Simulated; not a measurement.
# PbHo2, PBE: a self-consistent calculation at fixed positions

Program: an electronic-structure code (development build), plane waves with its own PAW datasets. The cell is a known structure type with other elements put in, then strained and with its atoms displaced. It was generated, and needn't be a real material.

## Input

Lengths are in Å, energies in eV and positions fractional. Keys for the starting density, mixing and convergence are left out.

```yaml
crystal:
  lattice:
    - [0.044825, 3.503615, 3.415954]
    - [3.376302, -0.002615, 3.463395]
    - [3.396294, 3.571046, -0.022606]
  atoms:
    - { symbol: Pb, position: [0.016737, 0.989392, 0.995974] }
    - { symbol: Ho, position: [0.246736, 0.26208, 0.250293] }
    - { symbol: Ho, position: [0.753726, 0.746727, 0.749876] }
kpoints:
  mp_grid: { grid: [5, 5, 5], shift: [0.5, 0.0, 0.0] }
magnetization:
  spin_polarized: false
scf:
  occupations: { method: fermi_dirac }
  lower_state_search: "off"
hamiltonian:
  pseudopotentials: { kind: paw }
  xc: pbe
basis:
  ecutwfc: 420
```

## Result

- Free energy: -34540.5154 eV per cell, -11513.5051 eV per atom (its zero depends on the PAW datasets)
- Energy extrapolated to zero smearing: -34539.8486 eV per cell
- Valence electrons: 56
- k-points at the start of the run: 63
- Spin: not polarised

Electrons near each atom are the smooth valence density's integral over a sphere (radii in Å: Pb 1.40, Ho 1.40). The spheres may overlap, only waves up to 11 Å⁻¹ are summed, and the values aren't ionic charges.

| Atom | Electrons |
|---|---|
| Pb 1 | 12.52 |
| Ho 2 | 19.08 |
| Ho 3 | 19.08 |

Long-wave Fourier components of the smooth valence density, as its integral over the cell times exp(-iG·r), in electrons:

| h k l | d, Å | Re | Im |
|---|---|---|---|
| 0 0 1 | 4.023 | 9.67 | 0.25 |
| 0 1 0 | 3.993 | 8.09 | 0.70 |
| 1 1 1 | 3.991 | 10.5 | -0.15 |
| 1 0 0 | 3.922 | 10.2 | -1.02 |
| 1 0 1 | 3.538 | -21.2 | -0.65 |
| 1 1 0 | 3.450 | -20.9 | 0.53 |
| 0 1 1 | 3.363 | -20.7 | 1.60 |
| 0 1 -1 | 2.495 | 29.6 | -0.39 |
| 1 1 2 | 2.461 | 29.3 | -0.64 |
| 2 1 1 | 2.446 | 29.0 | -1.41 |
| 1 2 1 | 2.418 | 28.6 | -1.01 |
| 1 -1 0 | 2.415 | 28.5 | -0.37 |
| 1 0 -1 | 2.399 | 28.5 | -0.76 |
| 1 0 2 | 2.140 | 4.20 | -0.26 |

This state isn't known to be the ground state.
